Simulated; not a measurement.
# NbN, PBE: a self-consistent calculation at fixed positions

Program: an electronic-structure code (development build), plane waves with its own PAW datasets. The cell is a known structure type with other elements put in, then strained and with its atoms displaced. It was generated, and needn't be a real material.

## Input

Lengths are in Å, energies in eV and positions fractional. Keys for the starting density, mixing and convergence are left out.

```yaml
crystal:
  lattice:
    - [0.145395, 2.17869, 2.230666]
    - [2.320779, 0.160008, 2.216052]
    - [2.323967, 2.167264, 0.156821]
  atoms:
    - { symbol: Nb, position: [0.004544, 0.984791, 0.023463] }
    - { symbol: "N", position: [0.481649, 0.526381, 0.509433] }
kpoints:
  mp_grid: { grid: [7, 7, 7], shift: [0.0, 0.0, 0.0] }
magnetization:
  spin_polarized: false
scf:
  occupations: { method: methfessel_paxton, width: 0.1409 }
  lower_state_search: "off"
hamiltonian:
  pseudopotentials: { kind: paw }
  xc: pbe
basis:
  ecutwfc: 420
```

## Result

- Free energy: -4937.8387 eV per cell, -2468.9194 eV per atom (its zero depends on the PAW datasets)
- Energy extrapolated to zero smearing: -4937.8385 eV per cell
- Valence electrons: 18
- k-points at the start of the run: 172
- Spin: not polarised

Electrons near each atom are the smooth valence density's integral over a sphere (radii in Å: Nb 1.40, N 1.02). The spheres may overlap, only waves up to 11 Å⁻¹ are summed, and the values aren't ionic charges.

| Atom | Electrons |
|---|---|
| Nb 1 | 12.03 |
| N 2 | 5.19 |

Long-wave Fourier components of the smooth valence density, as its integral over the cell times exp(-iG·r), in electrons:

| h k l | d, Å | Re | Im |
|---|---|---|---|
| 1 1 1 | 2.672 | 2.86 | -0.14 |
| 1 0 0 | 2.451 | 2.44 | -0.49 |
| 0 0 1 | 2.424 | 2.33 | -0.60 |
| 0 1 0 | 2.416 | 2.38 | 0.97 |
| 0 1 1 | 2.242 | 7.06 | -0.80 |
| 1 1 0 | 2.137 | 6.51 | 0.16 |
| 1 0 1 | 2.085 | 6.16 | -0.57 |
| 1 2 1 | 1.596 | 3.42 | -0.34 |
| 1 1 2 | 1.579 | 3.27 | -0.67 |
| 2 1 1 | 1.554 | 3.15 | -0.20 |
| 1 0 -1 | 1.502 | 2.85 | 0.40 |
| 1 -1 0 | 1.480 | 2.66 | 0.10 |
| 0 1 -1 | 1.437 | 2.38 | 0.24 |
| 1 2 2 | 1.399 | 0.58 | 0.08 |

This state isn't known to be the ground state.
